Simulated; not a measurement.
# I2O2CaP2, a composed functional: a self-consistent calculation at fixed positions

Program: an electronic-structure code (development build), plane waves with its own PAW datasets. The cell is a known structure type with other elements put in, at an estimated volume. It was generated, and needn't be a real material.

## Input

Lengths are in Å, energies in eV and positions fractional. Keys for the starting density, mixing and convergence are left out.

```yaml
crystal:
  lattice:
    - [3.043418, 5.271353, 0.0]
    - [-3.043418, 5.271353, 0.0]
    - [0.0, 0.0, 9.012748]
  atoms:
    - { symbol: I, position: [0.6667, 0.6666, 0.7] }
    - { symbol: I, position: [0.3333, 0.3334, 0.3] }
    - { symbol: O, position: [0.6667, 0.6666, 0.45] }
    - { symbol: O, position: [0.3333, 0.3334, 0.55] }
    - { symbol: Ca, position: [0.0, 0.0, 0.0] }
    - { symbol: P, position: [0.6667, 0.6666, 0.25] }
    - { symbol: P, position: [0.3333, 0.3334, 0.75] }
kpoints:
  mp_grid: { grid: [4, 4, 2], shift: [0.0, 0.0, 0.0] }
magnetization:
  spin_polarized: false
scf:
  occupations: { method: fermi_dirac, width: 0.1312 }
  lower_state_search: "off"
hamiltonian:
  pseudopotentials: { kind: paw }
  xc: { exchange: r2scan, correlation: pbe }
total_charge: -2
basis:
  ecutwfc: 500
```

## Result

- Free energy: -19519.0871 eV per cell, -2788.4410 eV per atom (its zero depends on the PAW datasets)
- Energy extrapolated to zero smearing: -19518.8452 eV per cell
- Valence electrons: 68
- k-points at the start of the run: 14
- Spin: not polarised

Electrons near each atom are the smooth valence density's integral over a sphere (radii in Å: I 1.40, O 0.95, Ca 1.40, P 1.39). The spheres may overlap, only waves up to 11 Å⁻¹ are summed, and the values aren't ionic charges.

| Atom | Electrons |
|---|---|
| I 1 | 15.07 |
| I 2 | 15.07 |
| O 3 | 5.60 |
| O 4 | 5.60 |
| Ca 5 | 8.18 |
| P 6 | 4.41 |
| P 7 | 4.41 |

Long-wave Fourier components of the smooth valence density, as its integral over the cell times exp(-iG·r), in electrons:

| h k l | d, Å | Re | Im |
|---|---|---|---|
| 0 0 1 | 9.013 | -12.1 | 0.00 |
| 0 1 0 | 5.271 | -15.8 | 0.00 |
| 1 0 0 | 5.271 | -15.8 | 0.00 |
| 1 1 0 | 5.271 | -15.8 | 0.00 |
| 0 1 1 | 4.550 | 2.54 | 0.00 |
| 0 1 -1 | 4.550 | 29.8 | 0.00 |
| 1 0 1 | 4.550 | 2.52 | 0.00 |
| 1 0 -1 | 4.550 | 29.7 | 0.00 |
| 1 1 1 | 4.550 | 29.7 | 0.00 |
| 1 1 -1 | 4.550 | 2.52 | 0.00 |
| 0 0 2 | 4.506 | -12.2 | 0.00 |
| 0 1 2 | 3.425 | 20.0 | 0.00 |
| 0 1 -2 | 3.425 | 6.96 | 0.00 |
| 1 0 2 | 3.425 | 20.0 | 0.00 |

This state isn't known to be the ground state.
